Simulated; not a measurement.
# CePd3B, a composed functional: a self-consistent calculation at fixed positions

Program: an electronic-structure code (development build), plane waves with its own PAW datasets. The cell is strained, with displaced atoms. It was generated, and needn't be a real material.

## Input

Lengths are in Å, energies in eV and positions fractional. Keys for the starting density, mixing and convergence are left out.

```yaml
crystal:
  lattice:
    - [4.050596, 0.023017, 0.094934]
    - [0.023017, 4.243877, 0.059385]
    - [0.094934, 0.059385, 4.21393]
  atoms:
    - { symbol: Ce, position: [0.998835, 0.034899, 0.991049] }
    - { symbol: Pd, position: [0.994819, 0.508049, 0.522219] }
    - { symbol: Pd, position: [0.538587, 0.02488, 0.513147] }
    - { symbol: Pd, position: [0.483626, 0.48639, 0.008768] }
    - { symbol: B, position: [0.51225, 0.513903, 0.452265] }
kpoints:
  mp_grid: { grid: [5, 4, 4], shift: [0.5, 0.0, 0.0] }
magnetization:
  spin_polarized: false
scf:
  occupations: { method: fermi_dirac, width: 0.0113 }
  lower_state_search: standard
hamiltonian:
  pseudopotentials: { kind: paw }
  xc: { exchange: r2scan, correlation: pbe }
basis:
  ecutwfc: 500
```

## Result

- Free energy: -27702.5382 eV per cell, -5540.5076 eV per atom (its zero depends on the PAW datasets)
- Energy extrapolated to zero smearing: -27702.5372 eV per cell
- Valence electrons: 69
- k-points at the start of the run: 42
- Spin: not polarised

Electrons near each atom are the smooth valence density's integral over a sphere (radii in Å: Ce 1.40, Pd 1.40, B 1.15). The spheres may overlap, only waves up to 11 Å⁻¹ are summed, and the values aren't ionic charges.

| Atom | Electrons |
|---|---|
| Ce 1 | 9.50 |
| Pd 2 | 17.81 |
| Pd 3 | 17.72 |
| Pd 4 | 17.82 |
| B 5 | 3.55 |

Long-wave Fourier components of the smooth valence density, as its integral over the cell times exp(-iG·r), in electrons:

| h k l | d, Å | Re | Im |
|---|---|---|---|
| 0 1 0 | 4.242 | -9.52 | -4.13 |
| 0 0 1 | 4.209 | -9.00 | 2.18 |
| 1 0 0 | 4.047 | -8.70 | 2.61 |
| 0 1 1 | 3.030 | -5.76 | -0.21 |
| 1 0 1 | 2.986 | -6.37 | -2.39 |
| 0 1 -1 | 2.947 | -5.98 | -1.54 |
| 1 1 0 | 2.943 | -5.22 | 5.69 |
| 1 -1 0 | 2.914 | -5.84 | 1.23 |
| 1 0 -1 | 2.853 | -5.74 | -6.22 |
| 1 1 1 | 2.474 | 29.9 | -5.38 |
| 1 -1 1 | 2.412 | 30.1 | -2.00 |
| 1 -1 -1 | 2.380 | 29.6 | 3.47 |
| 1 1 -1 | 2.355 | 28.6 | 0.20 |
| 0 2 0 | 2.121 | 25.9 | -2.81 |

This state isn't known to be the ground state.
